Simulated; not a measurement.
# K2CdTeSeO6, a composed functional: a self-consistent calculation at fixed positions

Program: an electronic-structure code (development build), plane waves with its own PAW datasets. The cell is a crystal's, with a point defect. It was generated, and needn't be a real material.

## Input

Lengths are in Å, energies in eV and positions fractional. Keys for the starting density, mixing and convergence are left out.

```yaml
crystal:
  lattice:
    - [5.71356, -0.058004, 0.020293]
    - [-2.907012, 4.920974, 0.01146]
    - [0.055985, -3.233653, 6.272203]
  atoms:
    - { symbol: K, position: [0.815368, 0.625149, 0.424395] }
    - { symbol: K, position: [0.208103, 0.406365, 0.598675] }
    - { symbol: Cd, position: [0.023352, 0.012087, 0.015163] }
    - { symbol: Te, position: [0.614664, 0.244602, 0.877066] }
    - { symbol: Se, position: [0.372469, 0.748044, 0.119633] }
    - { symbol: O, position: [0.741841, 0.002731, 0.746307] }
    - { symbol: O, position: [0.733104, 0.470203, 0.758728] }
    - { symbol: O, position: [0.274173, 0.022417, 0.771836] }
    - { symbol: O, position: [0.262189, 0.989915, 0.244572] }
    - { symbol: O, position: [0.73859, 0.986542, 0.245214] }
    - { symbol: O, position: [0.243356, 0.503176, 0.236468] }
kpoints:
  mp_grid: { grid: [4, 4, 3], shift: [0.0, 0.0, 0.5] }
magnetization:
  spin_polarized: false
scf:
  occupations: { method: cold, width: 0.0466 }
  lower_state_search: "off"
hamiltonian:
  pseudopotentials: { kind: paw }
  xc: { exchange: r2scan, correlation: pbe }
basis:
  ecutwfc: 500
```

## Result

- Free energy: -27234.6710 eV per cell, -2475.8792 eV per atom (its zero depends on the PAW datasets)
- Energy extrapolated to zero smearing: -27234.6710 eV per cell
- Valence electrons: 106
- k-points at the start of the run: 26
- Spin: not polarised

Electrons near each atom are the smooth valence density's integral over a sphere (radii in Å: K 1.40, Cd 1.40, Te 1.40, Se 1.40, O 0.95). The spheres may overlap, only waves up to 11 Å⁻¹ are summed, and the values aren't ionic charges.

| Atom | Electrons |
|---|---|
| K 1 | 7.85 |
| K 2 | 7.84 |
| Cd 3 | 18.72 |
| Te 4 | 16.36 |
| Se 5 | 16.39 |
| O 6 | 5.81 |
| O 7 | 5.98 |
| O 8 | 6.04 |
| O 9 | 5.76 |
| O 10 | 5.70 |
| O 11 | 5.76 |

Long-wave Fourier components of the smooth valence density, as its integral over the cell times exp(-iG·r), in electrons:

| h k l | d, Å | Re | Im |
|---|---|---|---|
| 0 0 1 | 6.286 | 26.8 | -0.89 |
| 1 -1 0 | 4.811 | 1.68 | -0.79 |
| 1 0 0 | 4.745 | 0.37 | -3.83 |
| 0 1 -1 | 4.724 | 1.26 | 0.34 |
| 1 -1 1 | 4.405 | 15.9 | -1.84 |
| 0 1 0 | 4.358 | 17.0 | -0.23 |
| 1 0 -1 | 4.322 | 15.4 | -1.77 |
| 1 -1 -1 | 3.420 | -14.5 | -0.39 |
| 1 0 1 | 3.412 | -14.9 | -6.79 |
| 0 1 -2 | 3.379 | -14.5 | 1.79 |
| 0 0 2 | 3.143 | -8.11 | -4.50 |
| 1 -1 2 | 3.009 | 40.5 | -3.25 |
| 0 1 1 | 3.000 | 39.1 | -2.63 |
| 1 0 -2 | 2.971 | 37.6 | 0.44 |

This state isn't known to be the ground state.
